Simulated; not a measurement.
# Tl, PBE: a self-consistent calculation at fixed positions

Program: an electronic-structure code (development build), plane waves with its own PAW datasets. The system is an isolated atom, molecule or cluster in a periodic box.

## Input

Lengths are in Å, energies in eV and positions fractional. Keys for the starting density, mixing and convergence are left out.

```yaml
crystal:
  lattice:
    - [7.434237, 0.0, 0.0]
    - [0.0, 7.762363, 0.0]
    - [0.0, 0.0, 7.44254]
  atoms:
    - { symbol: Tl, position: [0.5, 0.5, 0.5], spin: 1.0 }
kpoints:
  mp_grid: { grid: [1, 1, 1], shift: [0.0, 0.0, 0.0] }
magnetization:
  spin_polarized: true
scf:
  occupations: { method: fermi_dirac, width: 0.0109 }
hamiltonian:
  pseudopotentials: { kind: paw }
  xc: pbe
basis:
  ecutwfc: 420
```

## Result

- Free energy: -11442.0634 eV per cell, -11442.0634 eV per atom (its zero depends on the PAW datasets)
- Energy extrapolated to zero smearing: -11442.0634 eV per cell
- Valence electrons: 13
- k-points at the start of the run: 1 (the crystal's symmetry wasn't imposed)
- Spin: collinear
- Total spin moment of the cell: about 1.0 μB

Electrons near each atom are the smooth valence density's integral over a sphere (radii in Å: Tl 1.40). The spheres may overlap, only waves up to 11 Å⁻¹ are summed, and the values aren't ionic charges. The spin moments are the program's own, from other spheres that don't overlap.

| Atom | Electrons | Spin moment, μB |
|---|---|---|
| Tl 1 | 11.14 | 0.95 |

Long-wave Fourier components of the smooth valence density, as its integral over the cell times exp(-iG·r), in electrons:

| h k l | d, Å | Re | Im |
|---|---|---|---|
| 0 1 0 | 7.762 | -11.4 | 0.00 |
| 0 0 1 | 7.442 | -11.5 | 0.00 |
| 1 0 0 | 7.434 | -11.5 | 0.00 |
| 0 1 1 | 5.372 | 10.1 | 0.00 |
| 0 1 -1 | 5.372 | 10.5 | 0.00 |
| 1 1 0 | 5.369 | 10.5 | 0.00 |
| 1 -1 0 | 5.369 | 10.1 | 0.00 |
| 1 0 1 | 5.260 | 10.4 | 0.00 |
| 1 0 -1 | 5.260 | 10.3 | 0.00 |
| 1 1 1 | 4.354 | -9.39 | 0.00 |
| 1 1 -1 | 4.354 | -9.55 | 0.00 |
| 1 -1 1 | 4.354 | -9.40 | 0.00 |
| 1 -1 -1 | 4.354 | -9.00 | 0.00 |
| 0 2 0 | 3.881 | 8.38 | 0.00 |

This state isn't known to be the ground state.
